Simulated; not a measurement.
# Se7Cu, PBE: a self-consistent calculation at fixed positions

Program: an electronic-structure code (development build), plane waves with its own PAW datasets. The cell is a known structure type with other elements put in, at an estimated volume. It was generated, and needn't be a real material.

## Input

Lengths are in Å, energies in eV and positions fractional. Keys for the starting density, mixing and convergence are left out.

```yaml
crystal:
  lattice:
    - [0.0, 4.63668, 4.63668]
    - [4.63668, 0.0, 4.63668]
    - [4.63668, 4.63668, 0.0]
  atoms:
    - { symbol: Se, position: [0.5, 0.5, 0.5] }
    - { symbol: Se, position: [0.5, 0.0, 0.0] }
    - { symbol: Se, position: [0.5, 0.0, 0.5] }
    - { symbol: Se, position: [0.0, 0.5, 0.5] }
    - { symbol: Se, position: [0.0, 0.5, 0.0] }
    - { symbol: Se, position: [0.5, 0.5, 0.0] }
    - { symbol: Se, position: [0.0, 0.0, 0.5] }
    - { symbol: Cu, position: [0.0, 0.0, 0.0] }
kpoints:
  mp_grid: { grid: [4, 4, 4], shift: [0.0, 0.0, 0.0] }
magnetization:
  spin_polarized: false
scf:
  occupations: { method: fermi_dirac }
  lower_state_search: "off"
hamiltonian:
  pseudopotentials: { kind: paw }
  xc: pbe
basis:
  ecutwfc: 420
```

## Result

- Free energy: -44901.8423 eV per cell, -5612.7303 eV per atom (its zero depends on the PAW datasets)
- Energy extrapolated to zero smearing: -44901.6944 eV per cell
- Valence electrons: 131
- k-points at the start of the run: 8
- Spin: not polarised

Electrons near each atom are the smooth valence density's integral over a sphere (radii in Å: Se 1.40, Cu 1.40). The spheres may overlap, only waves up to 11 Å⁻¹ are summed, and the values aren't ionic charges.

| Atom | Electrons |
|---|---|
| Se 1 | 14.47 |
| Se 2 | 14.48 |
| Se 3 | 14.48 |
| Se 4 | 14.48 |
| Se 5 | 14.48 |
| Se 6 | 14.48 |
| Se 7 | 14.48 |
| Cu 8 | 17.77 |

Long-wave Fourier components of the smooth valence density, as its integral over the cell times exp(-iG·r), in electrons:

| h k l | d, Å | Re | Im |
|---|---|---|---|
| 0 0 1 | 5.354 | 3.32 | 0.00 |
| 0 1 0 | 5.354 | 3.32 | 0.00 |
| 1 0 0 | 5.354 | 3.32 | 0.00 |
| 1 1 1 | 5.354 | 3.32 | 0.00 |
| 0 1 1 | 4.637 | 3.43 | 0.00 |
| 1 0 1 | 4.637 | 3.43 | 0.00 |
| 1 1 0 | 4.637 | 3.43 | 0.00 |
| 1 2 1 | 3.279 | 3.66 | 0.00 |
| 2 1 1 | 3.279 | 3.66 | 0.00 |
| 0 1 -1 | 3.279 | 3.66 | 0.00 |
| 1 0 -1 | 3.279 | 3.66 | 0.00 |
| 1 1 2 | 3.279 | 3.66 | 0.00 |
| 1 -1 0 | 3.279 | 3.66 | 0.00 |
| 2 2 1 | 2.796 | 3.77 | 0.00 |

This state isn't known to be the ground state.
